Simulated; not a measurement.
# RbF4, r2SCAN: a self-consistent calculation at fixed positions

Program: an electronic-structure code (development build), plane waves with its own PAW datasets. The system is an isolated atom, molecule or cluster in a periodic box.

## Input

Lengths are in Å, energies in eV and positions fractional. Keys for the starting density, mixing and convergence are left out.

```yaml
crystal:
  lattice:
    - [13.697644, 0.0, 0.0]
    - [0.0, 13.697644, 0.0]
    - [0.0, 0.0, 13.697644]
  atoms:
    - { symbol: Rb, position: [0.5, 0.5, 0.5] }
    - { symbol: F, position: [0.608230521, 0.608230521, 0.608230521] }
    - { symbol: F, position: [0.608230521, 0.391769479, 0.391769479] }
    - { symbol: F, position: [0.391769479, 0.608230521, 0.391769479] }
    - { symbol: F, position: [0.391769479, 0.391769479, 0.608230521] }
kpoints:
  mp_grid: { grid: [1, 1, 1], shift: [0.0, 0.0, 0.0] }
magnetization:
  spin_polarized: false
scf:
  occupations: { method: fermi_dirac, width: 0.0676 }
  lower_state_search: "off"
hamiltonian:
  pseudopotentials: { kind: paw }
  xc: r2scan
basis:
  ecutwfc: 500
```

## Result

- Free energy: -6505.8613 eV per cell, -1301.1723 eV per atom (its zero depends on the PAW datasets)
- Energy extrapolated to zero smearing: -6505.5992 eV per cell
- Valence electrons: 37
- k-points at the start of the run: 1
- Spin: not polarised

Electrons near each atom are the smooth valence density's integral over a sphere (radii in Å: Rb 1.40, F 0.96). The spheres may overlap, only waves up to 11 Å⁻¹ are summed, and the values aren't ionic charges.

| Atom | Electrons |
|---|---|
| Rb 1 | 7.46 |
| F 2 | 6.40 |
| F 3 | 6.40 |
| F 4 | 6.40 |
| F 5 | 6.40 |

Long-wave Fourier components of the smooth valence density, as its integral over the cell times exp(-iG·r), in electrons:

| h k l | d, Å | Re | Im |
|---|---|---|---|
| 0 0 1 | 13.698 | -30.0 | 0.00 |
| 0 1 0 | 13.698 | -30.0 | 0.00 |
| 1 0 0 | 13.698 | -30.0 | 0.00 |
| 0 1 1 | 9.686 | 24.6 | 0.00 |
| 0 1 -1 | 9.686 | 24.6 | 0.00 |
| 1 0 1 | 9.686 | 24.6 | 0.00 |
| 1 0 -1 | 9.686 | 24.6 | 0.00 |
| 1 1 0 | 9.686 | 24.6 | 0.00 |
| 1 -1 0 | 9.686 | 24.6 | 0.00 |
| 1 1 1 | 7.908 | -20.4 | -6.83 |
| 1 1 -1 | 7.908 | -20.4 | 6.83 |
| 1 -1 1 | 7.908 | -20.4 | 6.83 |
| 1 -1 -1 | 7.908 | -20.4 | -6.83 |
| 0 0 2 | 6.849 | 12.9 | 0.00 |

This state isn't known to be the ground state.
